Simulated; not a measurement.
# GeSiCa4, revPBE: a self-consistent calculation at fixed positions

Program: an electronic-structure code (development build), plane waves with its own PAW datasets. The cell is a crystal's, with a point defect. It was generated, and needn't be a real material.

## Input

Lengths are in Å, energies in eV and positions fractional. Keys for the starting density, mixing and convergence are left out.

```yaml
crystal:
  lattice:
    - [2.796545, 4.735792, 0.184475]
    - [-2.716205, 4.689408, 0.031446]
    - [0.199269, 0.16233, 7.145823]
  atoms:
    - { symbol: Ge, position: [0.366978, 0.332535, 0.256374] }
    - { symbol: Si, position: [0.616002, 0.685149, 0.743277] }
    - { symbol: Ca, position: [0.971622, 0.06495, 0.019829] }
    - { symbol: Ca, position: [0.02916, 0.981812, 0.526011] }
    - { symbol: Ca, position: [0.316379, 0.340954, 0.821055] }
    - { symbol: Ca, position: [0.613314, 0.634538, 0.289325] }
kpoints:
  mp_grid: { grid: [4, 4, 3], shift: [0.5, 0.0, 0.5] }
magnetization:
  spin_polarized: false
scf:
  occupations: { method: gaussian, width: 0.093 }
  lower_state_search: "off"
hamiltonian:
  pseudopotentials: { kind: paw }
  xc: revpbe
basis:
  ecutwfc: 420
```

## Result

- Free energy: -12218.3693 eV per cell, -2036.3949 eV per atom (its zero depends on the PAW datasets)
- Energy extrapolated to zero smearing: -12218.3692 eV per cell
- Valence electrons: 58
- k-points at the start of the run: 24
- Spin: not polarised

Electrons near each atom are the smooth valence density's integral over a sphere (radii in Å: Ge 1.40, Si 1.40, Ca 1.40). The spheres may overlap, only waves up to 11 Å⁻¹ are summed, and the values aren't ionic charges.

| Atom | Electrons |
|---|---|
| Ge 1 | 12.81 |
| Si 2 | 2.95 |
| Ca 3 | 8.38 |
| Ca 4 | 8.35 |
| Ca 5 | 8.40 |
| Ca 6 | 8.50 |

Long-wave Fourier components of the smooth valence density, as its integral over the cell times exp(-iG·r), in electrons:

| h k l | d, Å | Re | Im |
|---|---|---|---|
| 0 0 1 | 7.132 | 1.01 | -9.98 |
| 1 0 0 | 4.785 | -4.10 | -9.20 |
| 0 1 0 | 4.722 | -1.75 | -10.8 |
| 1 1 0 | 4.708 | 6.17 | 5.48 |
| 1 0 1 | 4.110 | 1.04 | 7.73 |
| 1 1 1 | 4.013 | -0.83 | 2.34 |
| 0 1 -1 | 3.983 | 1.31 | -13.0 |
| 0 1 1 | 3.893 | -2.64 | -0.66 |
| 1 1 -1 | 3.851 | -2.29 | 2.94 |
| 1 0 -1 | 3.849 | -0.10 | -9.74 |
| 0 0 2 | 3.566 | -9.69 | 5.07 |
| 1 0 2 | 2.961 | 25.3 | -0.82 |
| 1 1 2 | 2.906 | 13.0 | -13.2 |
| 0 1 -2 | 2.880 | 17.8 | 12.4 |

This state isn't known to be the ground state.
